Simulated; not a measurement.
# PdF, a composed functional: a self-consistent calculation at fixed positions

Program: an electronic-structure code (development build), plane waves with its own PAW datasets. The cell is a known structure type with other elements put in, then strained and with its atoms displaced. It was generated, and needn't be a real material.

## Input

Lengths are in Å, energies in eV and positions fractional. Keys for the starting density, mixing and convergence are left out.

```yaml
crystal:
  lattice:
    - [2.928079, 0.035549, -0.056171]
    - [0.035549, 2.861376, 0.09314]
    - [-0.056171, 0.09314, 2.938921]
  atoms:
    - { symbol: Pd, position: [0.977107, 0.979461, 0.977135] }
    - { symbol: F, position: [0.503586, 0.506062, 0.558691] }
kpoints:
  mp_grid: { grid: [6, 6, 6], shift: [0.0, 0.0, 0.0] }
magnetization:
  spin_polarized: false
scf:
  occupations: { method: fermi_dirac, width: 0.0179 }
  lower_state_search: "off"
hamiltonian:
  pseudopotentials: { kind: paw }
  xc: { exchange: { b88: 0.21, rpbe: 0.79 }, correlation: lda }
basis:
  ecutwfc: 420
```

## Result

- Free energy: -7851.7988 eV per cell, -3925.8994 eV per atom (its zero depends on the PAW datasets)
- Energy extrapolated to zero smearing: -7851.7955 eV per cell
- Valence electrons: 25
- k-points at the start of the run: 112
- Spin: not polarised

Electrons near each atom are the smooth valence density's integral over a sphere (radii in Å: Pd 1.40, F 0.96). The spheres may overlap, only waves up to 11 Å⁻¹ are summed, and the values aren't ionic charges.

| Atom | Electrons |
|---|---|
| Pd 1 | 16.99 |
| F 2 | 6.69 |

Long-wave Fourier components of the smooth valence density, as its integral over the cell times exp(-iG·r), in electrons:

| h k l | d, Å | Re | Im |
|---|---|---|---|
| 0 0 1 | 2.933 | 6.30 | 3.56 |
| 1 0 0 | 2.926 | 5.94 | 1.76 |
| 0 1 0 | 2.856 | 5.81 | 1.64 |
| 0 1 1 | 2.116 | 11.7 | 0.53 |
| 1 0 -1 | 2.113 | 12.1 | 1.43 |
| 1 1 0 | 2.071 | 11.8 | 1.89 |
| 1 0 1 | 2.031 | 11.2 | 0.65 |
| 1 -1 0 | 2.017 | 11.7 | 0.18 |
| 0 1 -1 | 1.983 | 11.2 | 1.17 |
| 1 -1 -1 | 1.722 | 2.73 | -1.99 |
| 1 1 1 | 1.707 | 2.28 | 3.70 |
| 1 1 -1 | 1.677 | 2.46 | -0.25 |
| 1 -1 1 | 1.608 | 2.21 | 1.85 |
| 0 0 2 | 1.466 | 5.72 | -0.59 |

This state isn't known to be the ground state.
